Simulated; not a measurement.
# Ag10Si6, r2SCAN: a self-consistent calculation at fixed positions

Program: an electronic-structure code (development build), plane waves with its own PAW datasets. The cell is a known structure type with other elements put in, at an estimated volume. It was generated, and needn't be a real material.

## Input

Lengths are in Å, energies in eV and positions fractional. Keys for the starting density, mixing and convergence are left out.

```yaml
crystal:
  lattice:
    - [3.7984, 6.544685, 0.0]
    - [3.7984, -6.544685, 0.0]
    - [0.0, 0.0, -5.277188]
  atoms:
    - { symbol: Ag, position: [0.33249, 0.66751, 0.0] }
    - { symbol: Ag, position: [0.66751, 0.33249, 0.5] }
    - { symbol: Ag, position: [0.66751, 0.33249, 0.0] }
    - { symbol: Ag, position: [0.33249, 0.66751, 0.5] }
    - { symbol: Ag, position: [0.7621, 0.7621, 0.75] }
    - { symbol: Ag, position: [0.2379, 0.2379, 0.25] }
    - { symbol: Ag, position: [0.23431, 0.99989, 0.75] }
    - { symbol: Ag, position: [0.76569, 0.00011, 0.25] }
    - { symbol: Ag, position: [0.99989, 0.23431, 0.75] }
    - { symbol: Ag, position: [0.00011, 0.76569, 0.25] }
    - { symbol: Si, position: [0.5991, 0.5991, 0.25] }
    - { symbol: Si, position: [0.4009, 0.4009, 0.75] }
    - { symbol: Si, position: [0.00095, 0.40057, 0.25] }
    - { symbol: Si, position: [0.99905, 0.59943, 0.75] }
    - { symbol: Si, position: [0.40057, 0.00095, 0.25] }
    - { symbol: Si, position: [0.59943, 0.99905, 0.75] }
kpoints:
  mp_grid: { grid: [3, 3, 4], shift: [0.5, 0.5, 0.5] }
magnetization:
  spin_polarized: false
scf:
  occupations: { method: cold, width: 0.0165 }
  lower_state_search: "off"
hamiltonian:
  pseudopotentials: { kind: paw }
  xc: r2scan
basis:
  ecutwfc: 500
```

## Result

- Free energy: -79866.7995 eV per cell, -4991.6750 eV per atom (its zero depends on the PAW datasets)
- Energy extrapolated to zero smearing: -79866.7993 eV per cell
- Valence electrons: 214
- k-points at the start of the run: 8
- Spin: not polarised

Electrons near each atom are the smooth valence density's integral over a sphere (radii in Å: Ag 1.40, Si 1.40). The spheres may overlap, only waves up to 11 Å⁻¹ are summed, and the values aren't ionic charges.

| Atom | Electrons |
|---|---|
| Ag 1 | 18.35 |
| Ag 2 | 18.35 |
| Ag 3 | 18.35 |
| Ag 4 | 18.35 |
| Ag 5 | 18.10 |
| Ag 6 | 18.10 |
| Ag 7 | 18.09 |
| Ag 8 | 18.09 |
| Ag 9 | 18.09 |
| Ag 10 | 18.09 |
| Si 11 | 3.30 |
| Si 12 | 3.30 |
| Si 13 | 3.30 |
| Si 14 | 3.30 |
| Si 15 | 3.30 |
| Si 16 | 3.30 |

Long-wave Fourier components of the smooth valence density, as its integral over the cell times exp(-iG·r), in electrons:

| h k l | d, Å | Re | Im |
|---|---|---|---|
| 0 1 0 | 6.570 | 2.57 | 0.00 |
| 1 0 0 | 6.570 | 2.57 | 0.00 |
| 1 -1 0 | 6.545 | 2.41 | 0.00 |
| 0 1 1 | 4.114 | -0.10 | 0.00 |
| 0 1 -1 | 4.114 | 0.10 | 0.00 |
| 1 0 1 | 4.114 | -0.10 | 0.00 |
| 1 0 -1 | 4.114 | 0.10 | 0.00 |
| 1 1 0 | 3.798 | 30.5 | 0.00 |
| 1 -2 0 | 3.784 | 30.0 | 0.00 |
| 2 -1 0 | 3.784 | 30.0 | 0.00 |
| 0 2 0 | 3.285 | -49.0 | 0.00 |
| 2 0 0 | 3.285 | -49.0 | 0.00 |
| 2 -2 0 | 3.272 | -47.3 | 0.00 |
| 1 1 1 | 3.083 | 42.6 | 0.00 |

This state isn't known to be the ground state.
